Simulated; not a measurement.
# Li2S2O6F2, r2SCAN: a self-consistent calculation at fixed positions

Program: an electronic-structure code (development build), plane waves with its own PAW datasets. The cell matches entry 2106468 of the Crystallography Open Database, at 0.971 times its volume per atom.

## Input

Lengths are in Å, energies in eV and positions fractional. Keys for the starting density, mixing and convergence are left out.

```yaml
crystal:
  lattice:
    - [4.228768, 3.77321, 0.0]
    - [4.228768, -3.77321, 0.0]
    - [0.0, 0.0, -4.931912]
  atoms:
    - { symbol: Li, position: [0.1947, 0.8053, 0.0] }
    - { symbol: Li, position: [0.8053, 0.1947, 0.0] }
    - { symbol: S, position: [0.2913, 0.2913, 0.7285] }
    - { symbol: S, position: [0.7087, 0.7087, 0.2715] }
    - { symbol: O, position: [0.5323, 0.2129, 0.7792] }
    - { symbol: O, position: [0.7871, 0.4677, 0.2208] }
    - { symbol: O, position: [0.4677, 0.7871, 0.2208] }
    - { symbol: O, position: [0.2129, 0.5323, 0.7792] }
    - { symbol: F, position: [0.2744, 0.2744, 0.4173] }
    - { symbol: F, position: [0.7256, 0.7256, 0.5827] }
    - { symbol: O, position: [0.131, 0.131, 0.8278] }
    - { symbol: O, position: [0.869, 0.869, 0.1722] }
kpoints:
  mp_grid: { grid: [3, 3, 4], shift: [0.0, 0.0, 0.0] }
magnetization:
  spin_polarized: false
scf:
  occupations: { method: cold, width: 0.0142 }
  lower_state_search: "off"
hamiltonian:
  pseudopotentials: { kind: paw }
  xc: r2scan
basis:
  ecutwfc: 500
```

## Result

- Free energy: -7254.4180 eV per cell, -604.5348 eV per atom (its zero depends on the PAW datasets)
- Energy extrapolated to zero smearing: -7254.4180 eV per cell
- Valence electrons: 68
- k-points at the start of the run: 14
- Spin: not polarised

Electrons near each atom are the smooth valence density's integral over a sphere (radii in Å: Li 1.40, S 1.32, O 0.95, F 0.96). The spheres may overlap, only waves up to 11 Å⁻¹ are summed, and the values aren't ionic charges.

| Atom | Electrons |
|---|---|
| Li 1 | 3.50 |
| Li 2 | 3.50 |
| S 3 | 10.81 |
| S 4 | 10.81 |
| O 5 | 6.06 |
| O 6 | 6.06 |
| O 7 | 6.06 |
| O 8 | 6.06 |
| F 9 | 6.88 |
| F 10 | 6.88 |
| O 11 | 6.03 |
| O 12 | 6.03 |

Long-wave Fourier components of the smooth valence density, as its integral over the cell times exp(-iG·r), in electrons:

| h k l | d, Å | Re | Im |
|---|---|---|---|
| 0 1 0 | 5.631 | -3.34 | 0.00 |
| 1 0 0 | 5.631 | -3.34 | 0.00 |
| 0 0 1 | 4.932 | 1.63 | 0.00 |
| 1 1 0 | 4.229 | -14.8 | 0.00 |
| 1 -1 0 | 3.773 | 16.3 | 0.00 |
| 0 1 1 | 3.710 | 19.0 | 0.00 |
| 0 1 -1 | 3.710 | -9.10 | 0.00 |
| 1 0 1 | 3.710 | 19.0 | 0.00 |
| 1 0 -1 | 3.710 | -9.10 | 0.00 |
| 1 1 1 | 3.210 | 2.13 | 0.00 |
| 1 1 -1 | 3.210 | 24.1 | 0.00 |
| 1 -1 1 | 2.997 | -9.92 | 0.00 |
| 1 -1 -1 | 2.997 | -9.92 | 0.00 |
| 0 2 0 | 2.815 | -16.4 | 0.00 |

This state isn't known to be the ground state.
